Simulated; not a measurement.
# BePd3, a composed functional: a self-consistent calculation at fixed positions

Program: an electronic-structure code (development build), plane waves with its own PAW datasets. The cell is a known structure type with other elements put in, at an estimated volume. It was generated, and needn't be a real material.

## Input

Lengths are in Å, energies in eV and positions fractional. Keys for the starting density, mixing and convergence are left out.

```yaml
crystal:
  lattice:
    - [0.0, 3.729619, 0.0]
    - [3.729619, 0.0, 0.0]
    - [1.86481, 1.86481, -3.788508]
  atoms:
    - { symbol: Be, position: [0.0, 0.0, 0.0] }
    - { symbol: Pd, position: [0.75, 0.25, 0.5] }
    - { symbol: Pd, position: [0.25, 0.75, 0.5] }
    - { symbol: Pd, position: [0.5, 0.5, 0.0] }
kpoints:
  mp_grid: { grid: [5, 5, 5], shift: [0.0, 0.0, 0.0] }
magnetization:
  spin_polarized: false
scf:
  occupations: { method: fermi_dirac }
  lower_state_search: "off"
hamiltonian:
  pseudopotentials: { kind: paw }
  xc: { exchange: r2scan, correlation: pbe }
basis:
  ecutwfc: 500
```

## Result

- Free energy: -21049.9156 eV per cell, -5262.4789 eV per atom (its zero depends on the PAW datasets)
- Energy extrapolated to zero smearing: -21049.8705 eV per cell
- Valence electrons: 56
- k-points at the start of the run: 18
- Spin: not polarised

Electrons near each atom are the smooth valence density's integral over a sphere (radii in Å: Be 1.31, Pd 1.40). The spheres may overlap, only waves up to 11 Å⁻¹ are summed, and the values aren't ionic charges.

| Atom | Electrons |
|---|---|
| Be 1 | 1.71 |
| Pd 2 | 17.55 |
| Pd 3 | 17.55 |
| Pd 4 | 17.54 |

Long-wave Fourier components of the smooth valence density, as its integral over the cell times exp(-iG·r), in electrons:

| h k l | d, Å | Re | Im |
|---|---|---|---|
| 0 0 1 | 3.788 | -12.7 | 0.00 |
| 0 1 0 | 3.346 | -12.0 | 0.00 |
| 0 1 1 | 3.346 | -12.0 | 0.00 |
| 1 0 0 | 3.346 | -12.0 | 0.00 |
| 1 0 1 | 3.346 | -12.0 | 0.00 |
| 1 1 1 | 2.637 | -10.1 | 0.00 |
| 1 -1 0 | 2.637 | -10.1 | 0.00 |
| 1 1 0 | 2.164 | 24.9 | 0.00 |
| 1 -1 1 | 2.164 | 24.9 | 0.00 |
| 1 -1 -1 | 2.164 | 24.9 | 0.00 |
| 1 1 2 | 2.164 | 24.9 | 0.00 |
| 0 1 2 | 2.091 | -7.90 | 0.00 |
| 0 1 -1 | 2.091 | -7.90 | 0.00 |
| 1 0 2 | 2.091 | -7.90 | 0.00 |

This state isn't known to be the ground state.
